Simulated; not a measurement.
# Ho2Si2Ti2, a composed functional +U: a self-consistent calculation at fixed positions

Program: an electronic-structure code (development build), plane waves with its own PAW datasets. The cell is a known structure type with other elements put in, at an estimated volume. It was generated, and needn't be a real material.

## Input

Lengths are in Å, energies in eV and positions fractional. Keys for the starting density, mixing and convergence are left out.

```yaml
crystal:
  lattice:
    - [3.992714, 0.0, 0.0]
    - [0.0, 3.992714, 0.0]
    - [0.0, 0.0, 7.525231]
  symmetry: { detect: false, time_reversal: true }
  atoms:
    - { symbol: Ho, position: [0.25, 0.25, 0.6553], spin: 4.0 }
    - { symbol: Ho, position: [0.75, 0.75, 0.3447], spin: 4.0 }
    - { symbol: Si, position: [0.25, 0.25, 0.2493] }
    - { symbol: Si, position: [0.75, 0.75, 0.7507] }
    - { symbol: Ti, position: [0.75, 0.25, 0.0], spin: 1.0 }
    - { symbol: Ti, position: [0.25, 0.75, 0.0], spin: 1.0 }
kpoints:
  mp_grid: { grid: [5, 5, 3], shift: [0.0, 0.0, 0.5] }
magnetization:
  spin_polarized: true
scf:
  occupations: { method: gaussian, width: 0.0175 }
hamiltonian:
  pseudopotentials: { kind: paw }
  xc: { exchange: r2scan, correlation: pbesol }
  hubbard:
    sites:
      - { species: Ho, l: f, u_eff: 6.27 }
      - { species: Ti, l: d, u_eff: 4.44 }
    projectors: all-electron-ortho-atomic
basis:
  ecutwfc: 500
```

## Result

- Free energy: -28982.0768 eV per cell, -4830.3461 eV per atom (its zero depends on the PAW datasets)
- Energy extrapolated to zero smearing: -28982.0766 eV per cell
- Valence electrons: 74
- k-points at the start of the run: 38
- Spin: collinear
- Total spin moment of the cell: about 13.9 μB

Electrons near each atom are the smooth valence density's integral over a sphere (radii in Å: Ho 1.40, Si 1.40, Ti 1.40). The spheres may overlap, only waves up to 11 Å⁻¹ are summed, and the values aren't ionic charges. The spin moments are the program's own, from other spheres that don't overlap.

| Atom | Electrons | Spin moment, μB |
|---|---|---|
| Ho 1 | 18.82 | 4.30 |
| Ho 2 | 18.82 | 4.30 |
| Si 3 | 3.59 | -0.15 |
| Si 4 | 3.59 | -0.15 |
| Ti 5 | 10.91 | 1.70 |
| Ti 6 | 10.91 | 1.70 |

Long-wave Fourier components of the smooth valence density, as its integral over the cell times exp(-iG·r), in electrons:

| h k l | d, Å | Re | Im |
|---|---|---|---|
| 0 0 1 | 7.525 | 0.26 | 0.00 |
| 0 0 2 | 3.763 | 1.65 | 0.00 |
| 0 1 1 | 3.527 | 21.1 | 0.00 |
| 0 1 -1 | 3.527 | -21.1 | 0.00 |
| 1 0 1 | 3.527 | 21.1 | 0.00 |
| 1 0 -1 | 3.527 | -21.1 | 0.00 |
| 1 1 0 | 2.823 | -13.5 | 0.00 |
| 1 -1 0 | 2.823 | 13.5 | 0.00 |
| 0 1 2 | 2.738 | -23.3 | 0.00 |
| 0 1 -2 | 2.738 | 23.3 | 0.00 |
| 1 0 2 | 2.738 | -23.3 | 0.00 |
| 1 0 -2 | 2.738 | 23.3 | 0.00 |
| 1 1 1 | 2.643 | 26.8 | 0.00 |
| 1 1 -1 | 2.643 | 26.8 | 0.00 |

A later search on this cell and these settings reached a lower state, so the state above isn't the ground state. An open f shell has many self-consistent states, and a run often ends in a higher one.
